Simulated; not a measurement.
# P2Se6Fe2, r2SCAN +U: a self-consistent calculation at fixed positions

Program: an electronic-structure code (development build), plane waves with its own PAW datasets. The cell is a crystal's, with a point defect. It was generated, and needn't be a real material.

## Input

Lengths are in Å, energies in eV and positions fractional. Keys for the starting density, mixing and convergence are left out.

```yaml
crystal:
  lattice:
    - [6.312136, -0.05004, -0.100023]
    - [-3.275885, 1.829183, 6.665005]
    - [3.199404, -5.444613, -0.048065]
  atoms:
    - { symbol: P, position: [0.561608, 0.685691, 0.584659] }
    - { symbol: Se, position: [0.831619, 0.48064, 0.809649] }
    - { symbol: Fe, position: [0.175288, 0.483609, 0.138658], spin: 4.0 }
    - { symbol: Se, position: [0.560623, 0.742152, 0.952064] }
    - { symbol: Se, position: [0.945091, 0.751948, 0.243631] }
    - { symbol: Se, position: [0.243297, 0.761741, 0.600711] }
    - { symbol: P, position: [0.424818, 0.327141, 0.441385] }
    - { symbol: Se, position: [0.394875, 0.241833, 0.113265] }
    - { symbol: Se, position: [0.090837, 0.238316, 0.708654] }
    - { symbol: Fe, position: [0.718077, 0.245701, 0.443232], spin: 4.0 }
kpoints:
  mp_grid: { grid: [4, 3, 4], shift: [0.0, 0.0, 0.5] }
magnetization:
  spin_polarized: true
scf:
  occupations: { method: fermi_dirac }
hamiltonian:
  pseudopotentials: { kind: paw }
  xc: r2scan
  hubbard:
    sites: [{ species: Fe, l: d, u_eff: 4.19 }]
    projectors: all-electron-ortho-atomic
basis:
  ecutwfc: 500
```

## Result

- Free energy: -43353.1251 eV per cell, -4335.3125 eV per atom (its zero depends on the PAW datasets)
- Energy extrapolated to zero smearing: -43353.0727 eV per cell
- Valence electrons: 138
- k-points at the start of the run: 24
- Spin: collinear
- Total spin moment of the cell: about 6.4 μB

Electrons near each atom are the smooth valence density's integral over a sphere (radii in Å: P 1.39, Se 1.40, Fe 1.40). The spheres may overlap, only waves up to 11 Å⁻¹ are summed, and the values aren't ionic charges. The spin moments are the program's own, from other spheres that don't overlap.

| Atom | Electrons | Spin moment, μB |
|---|---|---|
| P 1 | 4.86 | -0.03 |
| Se 2 | 14.95 | -0.14 |
| Fe 3 | 15.02 | 3.50 |
| Se 4 | 15.17 | 0.00 |
| Se 5 | 15.02 | -0.01 |
| Se 6 | 14.99 | -0.03 |
| P 7 | 5.82 | -0.02 |
| Se 8 | 15.38 | -0.01 |
| Se 9 | 15.38 | 0.00 |
| Fe 10 | 15.34 | 2.74 |

Long-wave Fourier components of the smooth valence density, as its integral over the cell times exp(-iG·r), in electrons:

| h k l | d, Å | Re | Im |
|---|---|---|---|
| 0 1 0 | 6.613 | -29.7 | -3.24 |
| 1 -1 1 | 5.329 | 6.17 | 0.63 |
| 0 0 1 | 5.229 | 4.15 | 0.47 |
| 1 0 0 | 5.188 | 5.51 | -6.90 |
| 1 -1 0 | 4.810 | -8.61 | -2.53 |
| 0 1 -1 | 4.753 | -11.4 | 8.88 |
| 1 0 1 | 4.750 | -12.7 | -0.67 |
| 1 -2 1 | 3.731 | -9.04 | -3.13 |
| 0 1 1 | 3.661 | -12.4 | 5.65 |
| 1 1 0 | 3.608 | -8.40 | 0.23 |
| 0 2 0 | 3.307 | -48.9 | 3.01 |
| 1 -2 0 | 3.244 | 12.2 | 0.54 |
| 0 2 -1 | 3.200 | 16.0 | -3.42 |
| 1 1 1 | 3.175 | 15.4 | 5.15 |

This state isn't known to be the ground state.
